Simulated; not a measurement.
# Hg2Eu2, PBE: a self-consistent calculation at fixed positions

Program: an electronic-structure code (development build), plane waves with its own PAW datasets. The cell matches entry 1524578 of the Crystallography Open Database, at 0.991 times its volume per atom.

## Input

Lengths are in Å, energies in eV and positions fractional. Keys for the starting density, mixing and convergence are left out.

```yaml
crystal:
  lattice:
    - [3.86779578, 0.0, 0.0]
    - [0.0, 7.73559156, 0.0]
    - [0.0, 0.0, 3.86779578]
  atoms:
    - { symbol: Hg, position: [0.5, 0.25, 0.5], spin: 0.0 }
    - { symbol: Hg, position: [0.5, 0.75, 0.5], spin: 0.0 }
    - { symbol: Eu, position: [0.0, 0.0, 0.0], spin: 7.0 }
    - { symbol: Eu, position: [0.0, 0.5, 0.0], spin: -7.0 }
kpoints:
  mp_grid: { grid: [5, 3, 5], shift: [0.5, 0.0, 0.5] }
magnetization:
  spin_polarized: true
scf:
  occupations: { method: fermi_dirac }
hamiltonian:
  pseudopotentials: { kind: paw }
  xc: pbe
basis:
  ecutwfc: 420
```

## Result

- Free energy: -45162.2305 eV per cell, -11290.5576 eV per atom (its zero depends on the PAW datasets)
- Energy extrapolated to zero smearing: -45162.1477 eV per cell
- Valence electrons: 74
- k-points at the start of the run: 12
- Spin: collinear
- Total spin moment of the cell: about 0.0 μB

Electrons near each atom are the smooth valence density's integral over a sphere (radii in Å: Hg 1.40, Eu 1.40). The spheres may overlap, only waves up to 11 Å⁻¹ are summed, and the values aren't ionic charges. The spin moments are the program's own, from other spheres that don't overlap.

| Atom | Electrons | Spin moment, μB |
|---|---|---|
| Hg 1 | 18.62 | 0.00 |
| Hg 2 | 18.62 | 0.00 |
| Eu 3 | 14.78 | 6.80 |
| Eu 4 | 14.78 | -6.80 |

Long-wave Fourier components of the smooth valence density, as its integral over the cell times exp(-iG·r), in electrons:

| h k l | d, Å | Re | Im |
|---|---|---|---|
| 0 0 1 | 3.868 | -6.45 | 0.00 |
| 0 2 0 | 3.868 | -6.44 | 0.00 |
| 1 0 0 | 3.868 | -6.45 | 0.00 |
| 0 2 1 | 2.735 | 40.8 | 0.00 |
| 0 2 -1 | 2.735 | 40.8 | 0.00 |
| 1 0 1 | 2.735 | 40.8 | 0.00 |
| 1 0 -1 | 2.735 | 40.8 | 0.00 |
| 1 2 0 | 2.735 | 40.8 | 0.00 |
| 1 -2 0 | 2.735 | 40.8 | 0.00 |
| 1 2 1 | 2.233 | -3.78 | 0.00 |
| 1 2 -1 | 2.233 | -3.78 | 0.00 |
| 1 -2 1 | 2.233 | -3.78 | 0.00 |
| 1 -2 -1 | 2.233 | -3.78 | 0.00 |
| 0 0 2 | 1.934 | 26.0 | 0.00 |

This state isn't known to be the ground state.
